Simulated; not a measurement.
# TmSb, HSE06: a self-consistent calculation at fixed positions

Program: an electronic-structure code (development build), plane waves with its own PAW datasets. The cell is a known structure type with other elements put in, at an estimated volume. It was generated, and needn't be a real material.

## Input

Lengths are in Å, energies in eV and positions fractional. Keys for the starting density, mixing and convergence are left out.

```yaml
crystal:
  lattice:
    - [0.0, 3.105099, 3.105099]
    - [3.105099, 0.0, 3.105099]
    - [3.105099, 3.105099, 0.0]
  atoms:
    - { symbol: Tm, position: [0.5, 0.5, 0.5] }
    - { symbol: Sb, position: [0.0, 0.0, 0.0] }
kpoints:
  mp_grid: { grid: [3, 3, 3], shift: [0, 0, 0] }
magnetization:
  spin_polarized: false
scf:
  occupations: { method: fermi_dirac, width: 0.0149 }
hamiltonian:
  pseudopotentials: { kind: paw }
  xc: hse06
basis:
  ecutwfc: 420
```

## Result

The hybrid ran on the mesh above. Its free energy and density were then corrected to a 5×5×5 mesh, by adding the change that a PBE run showed between the two meshes.

- Free energy: -19399.7599 eV per cell, -9699.8800 eV per atom (its zero depends on the PAW datasets)
- Valence electrons: 38
- Spin: not polarised

Electrons near each atom are the smooth valence density's integral over a sphere (radii in Å: Tm 1.40, Sb 1.40). The spheres may overlap, only waves up to 11 Å⁻¹ are summed, and the values aren't ionic charges.

| Atom | Electrons |
|---|---|
| Tm 1 | 20.67 |
| Sb 2 | 13.33 |

Long-wave Fourier components of the smooth valence density, as its integral over the cell times exp(-iG·r), in electrons:

| h k l | d, Å | Re | Im |
|---|---|---|---|
| 0 0 1 | 3.586 | -6.88 | 0.00 |
| 0 1 0 | 3.586 | -6.87 | 0.00 |
| 1 0 0 | 3.586 | -6.88 | 0.00 |
| 1 1 1 | 3.586 | -6.88 | 0.00 |
| 0 1 1 | 3.105 | 25.1 | 0.00 |
| 1 0 1 | 3.105 | 25.1 | 0.00 |
| 1 1 0 | 3.105 | 25.1 | 0.00 |
| 0 1 -1 | 2.196 | 19.1 | 0.00 |
| 1 0 -1 | 2.196 | 19.1 | 0.00 |
| 1 1 2 | 2.196 | 19.1 | 0.00 |
| 1 2 1 | 2.196 | 19.1 | 0.00 |
| 1 -1 0 | 2.196 | 19.1 | 0.00 |
| 2 1 1 | 2.196 | 19.1 | 0.00 |
| 0 1 2 | 1.872 | -5.53 | 0.00 |

This state isn't known to be the ground state.
